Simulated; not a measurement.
# Pt2Co2F12, a composed functional: a self-consistent calculation at fixed positions

Program: an electronic-structure code (development build), plane waves with its own PAW datasets. The cell is a slab in vacuum. It was generated, and needn't be a real material.

## Input

Lengths are in Å, energies in eV and positions fractional. Keys for the starting density, mixing and convergence are left out.

```yaml
crystal:
  lattice:
    - [5.006794, 0.0, 0.0]
    - [-2.443173, 4.457367, 0.0]
    - [0.0, 0.0, 21.072856]
  atoms:
    - { symbol: Pt, position: [0.678245, 0.284481, 0.180377] }
    - { symbol: Pt, position: [0.314361, 0.60482, 0.384077] }
    - { symbol: Co, position: [0.354783, 0.609947, 0.076663] }
    - { symbol: Co, position: [0.998653, 0.942793, 0.283578] }
    - { symbol: F, position: [0.009794, 0.330682, 0.130519] }
    - { symbol: F, position: [0.627484, 0.643788, 0.337642] }
    - { symbol: F, position: [0.646576, 0.566742, 0.127056] }
    - { symbol: F, position: [0.266918, 0.876212, 0.33583] }
    - { symbol: F, position: [0.400913, 0.959292, 0.127874] }
    - { symbol: F, position: [0.038593, 0.291399, 0.334974] }
    - { symbol: F, position: [0.715715, 0.909836, 0.02488] }
    - { symbol: F, position: [0.35117, 0.23121, 0.231262] }
    - { symbol: F, position: [0.076225, 0.671695, 0.02303] }
    - { symbol: F, position: [0.705832, 0.990678, 0.231236] }
    - { symbol: F, position: [0.310881, 0.282255, 0.026614] }
    - { symbol: F, position: [0.950761, 0.599256, 0.232685] }
kpoints:
  mp_grid: { grid: [4, 4, 1], shift: [0.0, 0.0, 0.0] }
magnetization:
  spin_polarized: false
scf:
  occupations: { method: fermi_dirac }
  lower_state_search: "off"
hamiltonian:
  pseudopotentials: { kind: paw }
  xc: { exchange: r2scan, correlation: pbe }
basis:
  ecutwfc: 500
```

## Result

- Free energy: -45031.6418 eV per cell, -2814.4776 eV per atom (its zero depends on the PAW datasets)
- Energy extrapolated to zero smearing: -45031.4274 eV per cell
- Valence electrons: 154
- k-points at the start of the run: 10
- Spin: not polarised

Electrons near each atom are the smooth valence density's integral over a sphere (radii in Å: Pt 1.40, Co 1.39, F 0.96). The spheres may overlap, only waves up to 11 Å⁻¹ are summed, and the values aren't ionic charges.

| Atom | Electrons |
|---|---|
| Pt 1 | 18.00 |
| Pt 2 | 17.76 |
| Co 3 | 16.84 |
| Co 4 | 16.81 |
| F 5 | 6.80 |
| F 6 | 6.87 |
| F 7 | 6.80 |
| F 8 | 6.88 |
| F 9 | 6.77 |
| F 10 | 6.83 |
| F 11 | 6.53 |
| F 12 | 6.83 |
| F 13 | 6.56 |
| F 14 | 6.81 |
| F 15 | 6.57 |
| F 16 | 6.82 |

Long-wave Fourier components of the smooth valence density, as the integral over the cell of the density times exp(-iG·r), in electrons:

| h k l | d, Å | Re | Im |
|---|---|---|---|
| 0 0 1 | 21.073 | 32.6 | -109 |
| 0 0 2 | 10.536 | -25.5 | -16.1 |
| 0 0 3 | 7.024 | 21.6 | -16.2 |
| 0 0 4 | 5.268 | -9.20 | -24.6 |
| 0 1 0 | 4.457 | -12.2 | 11.7 |
| 1 0 0 | 4.391 | -4.88 | -13.6 |
| 0 1 1 | 4.361 | -2.97 | -2.53 |
| 0 1 -1 | 4.361 | -8.05 | -7.69 |
| 1 -1 0 | 4.340 | -0.28 | 15.5 |
| 1 0 1 | 4.298 | -11.7 | 3.80 |
| 1 0 -1 | 4.298 | -7.31 | 5.62 |
| 1 -1 1 | 4.251 | -1.86 | -0.27 |
| 1 -1 -1 | 4.251 | -7.74 | -0.40 |
| 0 0 5 | 4.215 | 3.92 | 0.48 |

This state isn't known to be the ground state. Spin polarisation was switched off, and a magnetic state may lie much lower.
